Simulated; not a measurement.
# H2, r2SCAN: a self-consistent calculation at fixed positions

Program: an electronic-structure code (development build), plane waves with its own PAW datasets. The cell is a crystal's, with a point defect. It was generated, and needn't be a real material.

## Input

Lengths are in Å, energies in eV and positions fractional. Keys for the starting density, mixing and convergence are left out.

```yaml
crystal:
  lattice:
    - [0.004278, 2.100468, 2.099213]
    - [2.113933, -0.024103, 2.127593]
    - [2.090625, 2.105541, -0.000795]
  atoms:
    - { symbol: H, position: [0.210878, 0.207244, 0.29722] }
    - { symbol: H, position: [0.719934, 0.699045, 0.810443] }
kpoints:
  mp_grid: { grid: [7, 7, 7], shift: [0.5, 0.5, 0.0] }
magnetization:
  spin_polarized: false
scf:
  occupations: { method: fermi_dirac }
  lower_state_search: "off"
hamiltonian:
  pseudopotentials: { kind: paw }
  xc: r2scan
basis:
  ecutwfc: 500
```

## Result

- Free energy: -27.9248 eV per cell, -13.9624 eV per atom (its zero depends on the PAW datasets)
- Energy extrapolated to zero smearing: -27.9162 eV per cell
- Valence electrons: 2
- k-points at the start of the run: 172
- Spin: not polarised

Electrons near each atom are the smooth valence density's integral over a sphere (radii in Å: H 0.66). The spheres may overlap, only waves up to 11 Å⁻¹ are summed, and the values aren't ionic charges.

| Atom | Electrons |
|---|---|
| H 1 | 0.40 |
| H 2 | 0.40 |

Long-wave Fourier components of the smooth valence density, as its integral over the cell times exp(-iG·r), in electrons:

| h k l | d, Å | Re | Im |
|---|---|---|---|
| 0 1 0 | 2.465 | -0.03 | -0.01 |
| 0 0 1 | 2.429 | 0.05 | -0.02 |
| 1 1 1 | 2.428 | -0.05 | -0.01 |
| 1 0 0 | 2.421 | 0.03 | 0.01 |
| 1 0 1 | 2.115 | -0.62 | 0.08 |
| 1 1 0 | 2.114 | -0.55 | -0.31 |
| 0 1 1 | 2.100 | -0.61 | 0.03 |
| 0 1 -1 | 1.505 | 0.25 | 0.18 |
| 1 2 1 | 1.499 | 0.27 | 0.14 |
| 1 -1 0 | 1.497 | 0.30 | -0.02 |
| 2 1 1 | 1.485 | 0.27 | 0.11 |
| 1 1 2 | 1.484 | 0.29 | -0.05 |
| 1 0 -1 | 1.480 | 0.25 | 0.15 |
| 1 -1 1 | 1.284 | 0.02 | -0.01 |

This state isn't known to be the ground state.
